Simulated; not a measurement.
# MnAgK2F8, a composed functional: a self-consistent calculation at fixed positions

Program: an electronic-structure code (development build), plane waves with its own PAW datasets. The cell is a crystal's, with a point defect. It was generated, and needn't be a real material.

## Input

Lengths are in Å, energies in eV and positions fractional. Keys for the starting density, mixing and convergence are left out.

```yaml
crystal:
  lattice:
    - [-0.010377, 5.826331, -0.015923]
    - [5.854321, -0.010377, 0.008897]
    - [2.913182, 2.923708, -5.781456]
  atoms:
    - { symbol: Mn, position: [0.496226, 0.01417, 0.993798] }
    - { symbol: Ag, position: [0.005829, 0.500687, 0.996679] }
    - { symbol: K, position: [0.246538, 0.254963, 0.50518] }
    - { symbol: K, position: [0.752779, 0.749209, 0.504764] }
    - { symbol: F, position: [0.786353, 0.279326, 0.773891] }
    - { symbol: F, position: [0.281695, 0.45822, 0.769367] }
    - { symbol: F, position: [0.450184, 0.95521, 0.77297] }
    - { symbol: F, position: [0.963735, 0.7715, 0.774582] }
    - { symbol: F, position: [0.718261, 0.549362, 0.22715] }
    - { symbol: F, position: [0.223934, 0.722484, 0.225808] }
    - { symbol: F, position: [0.037354, 0.220106, 0.230266] }
    - { symbol: F, position: [0.550402, 0.044688, 0.234575] }
kpoints:
  mp_grid: { grid: [4, 4, 3], shift: [0.5, 0.5, 0.5] }
magnetization:
  spin_polarized: false
scf:
  occupations: { method: fermi_dirac }
  lower_state_search: "off"
hamiltonian:
  pseudopotentials: { kind: paw }
  xc: { exchange: r2scan, correlation: pbesol }
basis:
  ecutwfc: 500
```

## Result

- Free energy: -21103.9125 eV per cell, -1758.6594 eV per atom (its zero depends on the PAW datasets)
- Energy extrapolated to zero smearing: -21103.9037 eV per cell
- Valence electrons: 108
- k-points at the start of the run: 24
- Spin: not polarised

Electrons near each atom are the smooth valence density's integral over a sphere (radii in Å: Mn 1.40, Ag 1.40, K 1.40, F 0.96). The spheres may overlap, only waves up to 11 Å⁻¹ are summed, and the values aren't ionic charges.

| Atom | Electrons |
|---|---|
| Mn 1 | 14.73 |
| Ag 2 | 18.91 |
| K 3 | 7.85 |
| K 4 | 7.85 |
| F 5 | 6.73 |
| F 6 | 6.76 |
| F 7 | 6.73 |
| F 8 | 6.77 |
| F 9 | 6.72 |
| F 10 | 6.71 |
| F 11 | 6.75 |
| F 12 | 6.71 |

Long-wave Fourier components of the smooth valence density, as its integral over the cell times exp(-iG·r), in electrons:

| h k l | d, Å | Re | Im |
|---|---|---|---|
| 0 0 1 | 5.778 | 21.9 | 1.19 |
| 0 1 0 | 5.229 | -3.85 | -0.67 |
| 0 1 1 | 5.216 | -3.27 | -1.08 |
| 1 0 1 | 5.214 | 4.51 | -0.53 |
| 1 0 0 | 5.191 | 3.85 | -0.97 |
| 1 -1 0 | 4.137 | -28.2 | -0.29 |
| 1 1 1 | 4.122 | -26.6 | -0.24 |
| 1 -1 1 | 3.373 | -36.4 | -2.03 |
| 1 1 2 | 3.358 | -37.8 | 0.48 |
| 1 -1 -1 | 3.354 | -37.6 | -0.30 |
| 1 1 0 | 3.353 | -35.7 | 0.97 |
| 0 1 -1 | 3.222 | -2.61 | -0.18 |
| 1 0 2 | 3.221 | 2.40 | -0.92 |
| 0 1 2 | 3.213 | -2.28 | -0.05 |

This state isn't known to be the ground state.
